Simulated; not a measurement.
# Tl6Se6As2, a composed functional: a self-consistent calculation at fixed positions

Program: an electronic-structure code (development build), plane waves with its own PAW datasets. The cell is a slab in vacuum. It was generated, and needn't be a real material.

## Input

Lengths are in Å, energies in eV and positions fractional. Keys for the starting density, mixing and convergence are left out.

```yaml
crystal:
  lattice:
    - [5.961388, 0.0, 0.0]
    - [-1.57081, 5.942194, 0.0]
    - [0.0, 0.0, 21.335094]
  atoms:
    - { symbol: Tl, position: [0.282636, 0.894907, 0.205613] }
    - { symbol: Tl, position: [0.879298, 0.487497, 0.46102] }
    - { symbol: Tl, position: [0.884771, 0.262224, 0.20736] }
    - { symbol: Tl, position: [0.488342, 0.87789, 0.461361] }
    - { symbol: Tl, position: [0.132131, 0.125177, 0.046621] }
    - { symbol: Tl, position: [0.72497, 0.72358, 0.305468] }
    - { symbol: Se, position: [0.936602, 0.557979, 0.064918] }
    - { symbol: Se, position: [0.541523, 0.149408, 0.32313] }
    - { symbol: Se, position: [0.557859, 0.940204, 0.062961] }
    - { symbol: Se, position: [0.162523, 0.530947, 0.323027] }
    - { symbol: Se, position: [0.400083, 0.391367, 0.163356] }
    - { symbol: Se, position: [0.017597, 0.001324, 0.420549] }
    - { symbol: As, position: [0.601535, 0.607084, 0.089749] }
    - { symbol: As, position: [0.223773, 0.212127, 0.346616] }
kpoints:
  mp_grid: { grid: [3, 3, 1], shift: [0.0, 0.0, 0.0] }
magnetization:
  spin_polarized: false
scf:
  occupations: { method: gaussian, width: 0.0203 }
  lower_state_search: "off"
hamiltonian:
  pseudopotentials: { kind: paw }
  xc: { exchange: { rpbe: 0.42, rpw86: 0.58 }, correlation: pbe }
basis:
  ecutwfc: 420
```

## Result

- Free energy: -111689.9454 eV per cell, -7977.8532 eV per atom (its zero depends on the PAW datasets)
- Energy extrapolated to zero smearing: -111689.9440 eV per cell
- Valence electrons: 204
- k-points at the start of the run: 5
- Spin: not polarised

Electrons near each atom are the smooth valence density's integral over a sphere (radii in Å: Tl 1.40, Se 1.40, As 1.40). The spheres may overlap, only waves up to 11 Å⁻¹ are summed, and the values aren't ionic charges.

| Atom | Electrons |
|---|---|
| Tl 1 | 11.18 |
| Tl 2 | 11.13 |
| Tl 3 | 11.19 |
| Tl 4 | 11.16 |
| Tl 5 | 11.17 |
| Tl 6 | 11.20 |
| Se 7 | 15.10 |
| Se 8 | 15.26 |
| Se 9 | 15.06 |
| Se 10 | 15.18 |
| Se 11 | 15.13 |
| Se 12 | 15.11 |
| As 13 | 14.59 |
| As 14 | 14.84 |

Long-wave Fourier components of the smooth valence density, as the integral over the cell of the density times exp(-iG·r), in electrons:

| h k l | d, Å | Re | Im |
|---|---|---|---|
| 0 0 1 | 21.335 | 3.52 | -129 |
| 0 0 2 | 10.668 | 6.58 | 2.00 |
| 0 0 3 | 7.112 | 19.0 | -57.5 |
| 0 1 0 | 5.942 | 0.84 | -6.70 |
| 1 0 0 | 5.763 | -3.81 | -7.11 |
| 0 1 1 | 5.724 | -25.8 | 8.60 |
| 0 1 -1 | 5.724 | -1.16 | 1.28 |
| 1 0 1 | 5.564 | -25.9 | 13.3 |
| 1 0 -1 | 5.564 | -2.39 | -0.82 |
| 0 0 4 | 5.334 | -13.0 | -33.3 |
| 0 1 2 | 5.191 | 19.2 | 37.9 |
| 0 1 -2 | 5.191 | -0.54 | 0.44 |
| 1 0 2 | 5.071 | 21.8 | 35.7 |
| 1 0 -2 | 5.071 | -0.74 | -1.86 |

This state isn't known to be the ground state.
